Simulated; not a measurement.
# BiZn, PBE: a self-consistent calculation at fixed positions

Program: an electronic-structure code (development build), plane waves with its own PAW datasets. The cell is a known structure type with other elements put in, then strained and with its atoms displaced. It was generated, and needn't be a real material.

## Input

Lengths are in Å, energies in eV and positions fractional. Keys for the starting density, mixing and convergence are left out.

```yaml
crystal:
  lattice:
    - [3.457637, 0.005321, 0.059788]
    - [0.005321, 3.468796, 0.025809]
    - [0.059788, 0.025809, 3.421663]
  atoms:
    - { symbol: Bi, position: [0.411585, 0.471485, 0.483656] }
    - { symbol: Zn, position: [0.984835, 0.017674, 0.019818] }
kpoints:
  mp_grid: { grid: [5, 5, 5], shift: [0.5, 0.0, 0.5] }
magnetization:
  spin_polarized: false
scf:
  occupations: { method: fermi_dirac }
  lower_state_search: "off"
hamiltonian:
  pseudopotentials: { kind: paw }
  xc: pbe
basis:
  ecutwfc: 420
```

## Result

- Free energy: -15714.6908 eV per cell, -7857.3454 eV per atom (its zero depends on the PAW datasets)
- Energy extrapolated to zero smearing: -15714.6702 eV per cell
- Valence electrons: 27
- k-points at the start of the run: 63
- Spin: not polarised

Electrons near each atom are the smooth valence density's integral over a sphere (radii in Å: Bi 1.40, Zn 1.40). The spheres may overlap, only waves up to 11 Å⁻¹ are summed, and the values aren't ionic charges.

| Atom | Electrons |
|---|---|
| Bi 1 | 12.92 |
| Zn 2 | 11.27 |

Long-wave Fourier components of the smooth valence density, as its integral over the cell times exp(-iG·r), in electrons:

| h k l | d, Å | Re | Im |
|---|---|---|---|
| 0 1 0 | 3.469 | 0.08 | -2.63 |
| 1 0 0 | 3.456 | 1.33 | -3.91 |
| 0 0 1 | 3.420 | 0.03 | -2.04 |
| 1 0 1 | 2.474 | 12.4 | 3.56 |
| 0 1 1 | 2.454 | 13.1 | -0.04 |
| 1 1 0 | 2.451 | 12.0 | 3.95 |
| 1 -1 0 | 2.445 | 12.9 | 3.75 |
| 0 1 -1 | 2.417 | 13.3 | 0.55 |
| 1 0 -1 | 2.390 | 12.4 | 4.15 |
| 1 1 1 | 2.026 | 3.36 | -4.22 |
| 1 -1 1 | 2.002 | 2.45 | -1.49 |
| 1 -1 -1 | 1.976 | 1.84 | 0.89 |
| 1 1 -1 | 1.960 | 2.81 | -1.80 |
| 0 2 0 | 1.734 | 8.49 | -0.11 |

This state isn't known to be the ground state.
